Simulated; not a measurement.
# As2Li6, r2SCANh: a self-consistent calculation at fixed positions

Program: an electronic-structure code (development build), plane waves with its own PAW datasets. The cell is strained, with displaced atoms. It was generated, and needn't be a real material.

## Input

Lengths are in Å, energies in eV and positions fractional. Keys for the starting density, mixing and convergence are left out.

```yaml
crystal:
  lattice:
    - [2.079928, 3.652417, 0.080078]
    - [-2.170824, 3.704895, 0.105324]
    - [-0.044944, 0.190562, 7.642554]
  atoms:
    - { symbol: As, position: [0.323323, 0.321088, 0.259338] }
    - { symbol: As, position: [0.64449, 0.711555, 0.757839] }
    - { symbol: Li, position: [0.009487, 0.971329, 0.265334] }
    - { symbol: Li, position: [0.962563, 0.976805, 0.744662] }
    - { symbol: Li, position: [0.343681, 0.284207, 0.604072] }
    - { symbol: Li, position: [0.673086, 0.636536, 0.063546] }
    - { symbol: Li, position: [0.329382, 0.300168, 0.893701] }
    - { symbol: Li, position: [0.725175, 0.674926, 0.402313] }
kpoints:
  mp_grid: { grid: [3, 3, 2], shift: [0, 0, 0] }
magnetization:
  spin_polarized: false
scf:
  occupations: { method: methfessel_paxton, width: 0.0911 }
hamiltonian:
  pseudopotentials: { kind: paw }
  xc: r2scanh
basis:
  ecutwfc: 500
```

## Result

The hybrid ran on the mesh above. Its free energy and density were then corrected to a 5×5×3 mesh, by adding the change that an r2SCAN run showed between the two meshes.

- Free energy: -10964.9067 eV per cell, -1370.6133 eV per atom (its zero depends on the PAW datasets)
- Valence electrons: 48
- k-points at the start of the run: 10
- Spin: not polarised

Electrons near each atom are the smooth valence density's integral over a sphere (radii in Å: As 1.40, Li 1.40). The spheres may overlap, only waves up to 11 Å⁻¹ are summed, and the values aren't ionic charges.

| Atom | Electrons |
|---|---|
| As 1 | 14.24 |
| As 2 | 14.36 |
| Li 3 | 3.00 |
| Li 4 | 3.16 |
| Li 5 | 2.89 |
| Li 6 | 2.82 |
| Li 7 | 2.86 |
| Li 8 | 2.86 |

Long-wave Fourier components of the smooth valence density, as the integral over the cell of the density times exp(-iG·r), in electrons:

| h k l | d, Å | Re | Im |
|---|---|---|---|
| 0 0 1 | 7.635 | -0.23 | 0.68 |
| 0 0 2 | 3.817 | -24.4 | 3.32 |
| 0 1 0 | 3.718 | -7.07 | 0.94 |
| 1 1 0 | 3.674 | -15.6 | 0.90 |
| 1 0 0 | 3.641 | -11.5 | -0.54 |
| 0 1 1 | 3.389 | -17.3 | 3.61 |
| 1 1 1 | 3.377 | 14.1 | -2.39 |
| 1 0 1 | 3.306 | -15.7 | -1.68 |
| 0 1 -1 | 3.298 | 15.6 | -1.44 |
| 1 0 -1 | 3.267 | 14.1 | 3.57 |
| 1 1 -1 | 3.248 | -12.7 | -1.02 |
| 1 1 2 | 2.716 | 6.31 | -3.65 |
| 0 1 2 | 2.711 | 0.96 | -1.21 |
| 1 0 2 | 2.655 | 5.05 | 1.19 |

This state isn't known to be the ground state.
